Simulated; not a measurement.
# Mg2Pr2, PBE: a self-consistent calculation at fixed positions

Program: an electronic-structure code (development build), plane waves with its own PAW datasets. The cell is strained, with displaced atoms. It was generated, and needn't be a real material.

## Input

Lengths are in Å, energies in eV and positions fractional. Keys for the starting density, mixing and convergence are left out.

```yaml
crystal:
  lattice:
    - [3.968828, 0.114112, -3.997919]
    - [0.12273, 3.757377, 0.008618]
    - [3.770351, 0.131347, 3.799442]
  atoms:
    - { symbol: Mg, position: [0.032931, 0.055445, 0.03832] }
    - { symbol: Mg, position: [0.493468, 0.99584, 0.501085] }
    - { symbol: Pr, position: [0.97035, 0.50918, 0.527754] }
    - { symbol: Pr, position: [0.487893, 0.489002, 0.012316] }
kpoints:
  mp_grid: { grid: [3, 5, 4], shift: [0.0, 0.5, 0.0] }
magnetization:
  spin_polarized: false
scf:
  occupations: { method: methfessel_paxton, width: 0.1834 }
  lower_state_search: "off"
hamiltonian:
  pseudopotentials: { kind: paw }
  xc: pbe
basis:
  ecutwfc: 420
```

## Result

- Free energy: -17714.8055 eV per cell, -4428.7014 eV per atom (its zero depends on the PAW datasets)
- Energy extrapolated to zero smearing: -17714.8070 eV per cell
- Valence electrons: 46
- k-points at the start of the run: 31
- Spin: not polarised

Electrons near each atom are the smooth valence density's integral over a sphere (radii in Å: Mg 1.40, Pr 1.40). The spheres may overlap, only waves up to 11 Å⁻¹ are summed, and the values aren't ionic charges.

| Atom | Electrons |
|---|---|
| Mg 1 | 9.00 |
| Mg 2 | 8.99 |
| Pr 3 | 10.42 |
| Pr 4 | 10.44 |

Long-wave Fourier components of the smooth valence density, as its integral over the cell times exp(-iG·r), in electrons:

| h k l | d, Å | Re | Im |
|---|---|---|---|
| 1 0 0 | 5.629 | -0.33 | -1.10 |
| 0 0 1 | 5.348 | -0.13 | -1.10 |
| 1 0 -1 | 3.895 | 1.30 | -3.21 |
| 1 0 1 | 3.860 | 0.04 | -3.26 |
| 0 1 0 | 3.752 | 0.65 | -2.57 |
| 1 1 0 | 3.184 | -1.11 | -4.21 |
| 0 1 1 | 3.145 | -1.38 | -5.47 |
| 1 -1 0 | 3.063 | 0.10 | -0.41 |
| 0 1 -1 | 3.002 | -0.01 | -1.17 |
| 2 0 0 | 2.815 | 22.8 | 0.40 |
| 1 1 1 | 2.781 | 21.5 | -4.35 |
| 1 -1 -1 | 2.711 | 22.1 | 4.99 |
| 1 1 -1 | 2.693 | 22.1 | 0.87 |
| 0 0 2 | 2.674 | 21.6 | -5.49 |

This state isn't known to be the ground state.
